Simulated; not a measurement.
# Ag4I4, PBE: a self-consistent calculation at fixed positions

Program: an electronic-structure code (development build), plane waves with its own PAW datasets. The cell is strained, with displaced atoms. It was generated, and needn't be a real material.

## Input

Lengths are in Å, energies in eV and positions fractional. Keys for the starting density, mixing and convergence are left out.

```yaml
crystal:
  lattice:
    - [6.628153, 3.875411, -0.048605]
    - [-2.184332, 3.83202, -0.027773]
    - [-0.017079, -0.062447, 7.384446]
  atoms:
    - { symbol: Ag, position: [0.1774, 0.527979, 0.995323] }
    - { symbol: Ag, position: [0.673797, 0.027087, 0.959054] }
    - { symbol: Ag, position: [0.317295, 0.938522, 0.509103] }
    - { symbol: Ag, position: [0.819383, 0.502729, 0.513498] }
    - { symbol: I, position: [0.157077, 0.478893, 0.384631] }
    - { symbol: I, position: [0.678311, 0.994913, 0.38146] }
    - { symbol: I, position: [0.337021, 0.989235, 0.903451] }
    - { symbol: I, position: [0.819371, 0.462158, 0.866862] }
kpoints:
  mp_grid: { grid: [3, 4, 3], shift: [0.5, 0.5, 0.0] }
magnetization:
  spin_polarized: false
scf:
  occupations: { method: fermi_dirac }
  lower_state_search: "off"
hamiltonian:
  pseudopotentials: { kind: paw }
  xc: pbe
basis:
  ecutwfc: 420
```

## Result

- Free energy: -60414.2219 eV per cell, -7551.7777 eV per atom (its zero depends on the PAW datasets)
- Energy extrapolated to zero smearing: -60414.2219 eV per cell
- Valence electrons: 144
- k-points at the start of the run: 18
- Spin: not polarised

Electrons near each atom are the smooth valence density's integral over a sphere (radii in Å: Ag 1.40, I 1.40). The spheres may overlap, only waves up to 11 Å⁻¹ are summed, and the values aren't ionic charges.

| Atom | Electrons |
|---|---|
| Ag 1 | 18.13 |
| Ag 2 | 18.29 |
| Ag 3 | 18.07 |
| Ag 4 | 18.21 |
| I 5 | 15.19 |
| I 6 | 15.18 |
| I 7 | 15.25 |
| I 8 | 15.33 |

Long-wave Fourier components of the smooth valence density, as its integral over the cell times exp(-iG·r), in electrons:

| h k l | d, Å | Re | Im |
|---|---|---|---|
| 1 0 0 | 7.677 | 0.13 | 1.57 |
| 0 0 1 | 7.384 | -0.44 | 7.01 |
| 1 0 -1 | 5.355 | 1.90 | -0.15 |
| 1 0 1 | 5.289 | -9.08 | -4.64 |
| 0 1 0 | 4.410 | -0.68 | 2.70 |
| 1 1 0 | 3.842 | -36.9 | -2.51 |
| 2 0 0 | 3.838 | -62.1 | -1.99 |
| 0 1 -1 | 3.807 | 1.60 | -6.58 |
| 1 -1 0 | 3.806 | -58.4 | 2.59 |
| 0 1 1 | 3.766 | 3.73 | -5.20 |
| 0 0 2 | 3.692 | 60.4 | 50.1 |
| 1 1 -1 | 3.432 | -22.0 | 20.7 |
| 2 0 -1 | 3.423 | 24.3 | -10.2 |
| 1 -1 1 | 3.389 | 20.0 | 9.25 |

This state isn't known to be the ground state.
